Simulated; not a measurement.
# Zr4O4Se4, PBE: a self-consistent calculation at fixed positions

Program: an electronic-structure code (development build), plane waves with its own PAW datasets. The cell is a known structure type with other elements put in, then strained and with its atoms displaced. It was generated, and needn't be a real material.

## Input

Lengths are in Å, energies in eV and positions fractional. Keys for the starting density, mixing and convergence are left out.

```yaml
crystal:
  lattice:
    - [5.694504, 0.116208, 0.078035]
    - [0.116208, 6.040247, 0.029741]
    - [0.078035, 0.029741, 5.833456]
  atoms:
    - { symbol: Zr, position: [0.309495, 0.308168, 0.313552] }
    - { symbol: Zr, position: [0.200083, 0.690015, 0.810839] }
    - { symbol: Zr, position: [0.80572, 0.194372, 0.699679] }
    - { symbol: Zr, position: [0.693155, 0.803723, 0.193537] }
    - { symbol: O, position: [0.933913, 0.927895, 0.934136] }
    - { symbol: O, position: [0.577375, 0.072199, 0.428093] }
    - { symbol: O, position: [0.428654, 0.570505, 0.073078] }
    - { symbol: O, position: [0.073501, 0.422069, 0.563408] }
    - { symbol: Se, position: [0.566669, 0.56404, 0.580748] }
    - { symbol: Se, position: [0.929644, 0.427482, 0.068432] }
    - { symbol: Se, position: [0.075735, 0.927044, 0.428515] }
    - { symbol: Se, position: [0.429699, 0.064392, 0.929731] }
kpoints:
  mp_grid: { grid: [3, 3, 3], shift: [0.0, 0.5, 0.5] }
magnetization:
  spin_polarized: false
scf:
  occupations: { method: fermi_dirac }
  lower_state_search: "off"
hamiltonian:
  pseudopotentials: { kind: paw }
  xc: pbe
basis:
  ecutwfc: 420
```

## Result

- Free energy: -40897.8388 eV per cell, -3408.1532 eV per atom (its zero depends on the PAW datasets)
- Energy extrapolated to zero smearing: -40897.8388 eV per cell
- Valence electrons: 136
- k-points at the start of the run: 14
- Spin: not polarised

Electrons near each atom are the smooth valence density's integral over a sphere (radii in Å: Zr 1.40, O 0.95, Se 1.40). The spheres may overlap, only waves up to 11 Å⁻¹ are summed, and the values aren't ionic charges.

| Atom | Electrons |
|---|---|
| Zr 1 | 10.11 |
| Zr 2 | 10.08 |
| Zr 3 | 10.03 |
| Zr 4 | 10.03 |
| O 5 | 5.69 |
| O 6 | 5.68 |
| O 7 | 5.68 |
| O 8 | 5.68 |
| Se 9 | 15.34 |
| Se 10 | 15.30 |
| Se 11 | 15.26 |
| Se 12 | 15.30 |

Long-wave Fourier components of the smooth valence density, as its integral over the cell times exp(-iG·r), in electrons:

| h k l | d, Å | Re | Im |
|---|---|---|---|
| 0 1 0 | 6.036 | -0.45 | -0.24 |
| 0 0 1 | 5.832 | 0.68 | 0.56 |
| 1 0 0 | 5.690 | -0.80 | -0.85 |
| 1 1 0 | 4.224 | 1.31 | -2.06 |
| 0 1 1 | 4.214 | 0.58 | -1.25 |
| 0 1 -1 | 4.175 | 0.05 | 0.21 |
| 1 0 1 | 4.128 | -0.02 | -1.88 |
| 1 -1 0 | 4.061 | -0.60 | -1.40 |
| 1 0 -1 | 4.019 | 0.50 | 3.80 |
| 1 1 1 | 3.465 | -20.8 | 16.3 |
| 1 1 -1 | 3.379 | -22.2 | -18.3 |
| 1 -1 1 | 3.353 | -22.4 | -15.2 |
| 1 -1 -1 | 3.313 | -21.4 | 16.2 |
| 0 2 0 | 3.018 | 21.9 | 1.56 |

This state isn't known to be the ground state.
